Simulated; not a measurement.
# Ge4Se4, PBE: a self-consistent calculation at fixed positions

Program: an electronic-structure code (development build), plane waves with its own PAW datasets. The cell is a known structure type with other elements put in, then strained and with its atoms displaced. It was generated, and needn't be a real material.

## Input

Lengths are in Å, energies in eV and positions fractional. Keys for the starting density, mixing and convergence are left out.

```yaml
crystal:
  lattice:
    - [4.468096, -0.038645, 0.001296]
    - [-0.093826, 10.831259, 0.041167]
    - [0.0011, 0.014393, 3.887201]
  atoms:
    - { symbol: Ge, position: [0.108818, 0.109382, 0.254459] }
    - { symbol: Ge, position: [0.920012, 0.882933, 0.771275] }
    - { symbol: Ge, position: [0.59692, 0.374501, 0.759035] }
    - { symbol: Ge, position: [0.371713, 0.636499, 0.186334] }
    - { symbol: Se, position: [0.502796, 0.84368, 0.225863] }
    - { symbol: Se, position: [0.499652, 0.137694, 0.71391] }
    - { symbol: Se, position: [0.982539, 0.69671, 0.720032] }
    - { symbol: Se, position: [0.002435, 0.372227, 0.29108] }
kpoints:
  mp_grid: { grid: [4, 2, 5], shift: [0.5, 0.5, 0.5] }
magnetization:
  spin_polarized: false
scf:
  occupations: { method: fermi_dirac }
  lower_state_search: "off"
hamiltonian:
  pseudopotentials: { kind: paw }
  xc: pbe
basis:
  ecutwfc: 420
```

## Result

- Free energy: -39055.9070 eV per cell, -4881.9884 eV per atom (its zero depends on the PAW datasets)
- Energy extrapolated to zero smearing: -39055.9036 eV per cell
- Valence electrons: 120
- k-points at the start of the run: 20
- Spin: not polarised

Electrons near each atom are the smooth valence density's integral over a sphere (radii in Å: Ge 1.40, Se 1.40). The spheres may overlap, only waves up to 11 Å⁻¹ are summed, and the values aren't ionic charges.

| Atom | Electrons |
|---|---|
| Ge 1 | 12.54 |
| Ge 2 | 13.15 |
| Ge 3 | 12.59 |
| Ge 4 | 12.74 |
| Se 5 | 15.09 |
| Se 6 | 15.01 |
| Se 7 | 15.36 |
| Se 8 | 14.92 |

Long-wave Fourier components of the smooth valence density, as its integral over the cell times exp(-iG·r), in electrons:

| h k l | d, Å | Re | Im |
|---|---|---|---|
| 0 1 0 | 10.830 | 4.88 | 5.65 |
| 0 2 0 | 5.415 | -17.2 | 4.77 |
| 1 0 0 | 4.468 | 1.54 | -1.96 |
| 1 -1 0 | 4.155 | -3.97 | -4.50 |
| 1 1 0 | 4.105 | -2.26 | 2.74 |
| 0 0 1 | 3.887 | -0.44 | 0.81 |
| 0 1 1 | 3.667 | 0.23 | 11.4 |
| 0 1 -1 | 3.650 | -0.54 | 3.64 |
| 0 3 0 | 3.610 | 2.17 | -21.0 |
| 1 -2 0 | 3.476 | 24.2 | -5.87 |
| 1 2 0 | 3.417 | -23.3 | 4.19 |
| 0 2 1 | 3.169 | 1.60 | -4.61 |
| 0 2 -1 | 3.147 | 0.55 | 6.26 |
| 1 0 1 | 2.933 | -29.3 | -2.21 |

This state isn't known to be the ground state.
